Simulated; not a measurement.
# NiFe3N, HSE06: a self-consistent calculation at fixed positions

Program: an electronic-structure code (development build), plane waves with its own PAW datasets. The cell is a known structure type with other elements put in, at an estimated volume. It was generated, and needn't be a real material.

## Input

Lengths are in Å, energies in eV and positions fractional. Keys for the starting density, mixing and convergence are left out.

```yaml
crystal:
  lattice:
    - [3.808353, 0.0, 0.0]
    - [0.0, 3.808353, 0.0]
    - [0.0, 0.0, 3.808353]
  atoms:
    - { symbol: Ni, position: [0.0, 0.0, 0.0], spin: 2.0 }
    - { symbol: Fe, position: [0.0, 0.5, 0.5], spin: 4.0 }
    - { symbol: Fe, position: [0.5, 0.0, 0.5], spin: 4.0 }
    - { symbol: Fe, position: [0.5, 0.5, 0.0], spin: 4.0 }
    - { symbol: "N", position: [0.5, 0.5, 0.5] }
kpoints:
  mp_grid: { grid: [5, 5, 5], shift: [0, 0, 0] }
magnetization:
  spin_polarized: true
scf:
  occupations: { method: fermi_dirac }
hamiltonian:
  pseudopotentials: { kind: paw }
  xc: hse06
basis:
  ecutwfc: 420
```

## Result

- Free energy: -19659.0016 eV per cell, -3931.8003 eV per atom (its zero depends on the PAW datasets)
- Energy extrapolated to zero smearing: -19658.9914 eV per cell
- Valence electrons: 71
- k-points at the start of the run: 10
- Spin: collinear
- Total spin moment of the cell: about 9.0 μB

Electrons near each atom are the smooth valence density's integral over a sphere (radii in Å: Ni 1.38, Fe 1.40, N 1.02). The spheres may overlap, only waves up to 11 Å⁻¹ are summed, and the values aren't ionic charges. The spin moments are the program's own, from other spheres that don't overlap.

| Atom | Electrons | Spin moment, μB |
|---|---|---|
| Ni 1 | 17.62 | 0.74 |
| Fe 2 | 16.22 | 2.69 |
| Fe 3 | 16.22 | 2.69 |
| Fe 4 | 16.20 | 2.87 |
| N 5 | 5.31 | -0.01 |

Long-wave Fourier components of the smooth valence density, as its integral over the cell times exp(-iG·r), in electrons:

| h k l | d, Å | Re | Im |
|---|---|---|---|
| 0 0 1 | 3.808 | -1.64 | 0.00 |
| 0 1 0 | 3.808 | -1.56 | 0.00 |
| 1 0 0 | 3.808 | -1.56 | 0.00 |
| 0 1 1 | 2.693 | 5.27 | 0.00 |
| 0 1 -1 | 2.693 | 5.27 | 0.00 |
| 1 0 1 | 2.693 | 5.27 | 0.00 |
| 1 0 -1 | 2.693 | 5.27 | 0.00 |
| 1 1 0 | 2.693 | 5.25 | 0.00 |
| 1 -1 0 | 2.693 | 5.25 | 0.00 |
| 1 1 1 | 2.199 | 36.3 | 0.00 |
| 1 1 -1 | 2.199 | 36.3 | 0.00 |
| 1 -1 1 | 2.199 | 36.3 | 0.00 |
| 1 -1 -1 | 2.199 | 36.3 | 0.00 |
| 0 0 2 | 1.904 | 35.9 | 0.00 |

This state isn't known to be the ground state. A hybrid can settle in a wrong state on a partly filled d or f shell, so these values are doubtful.
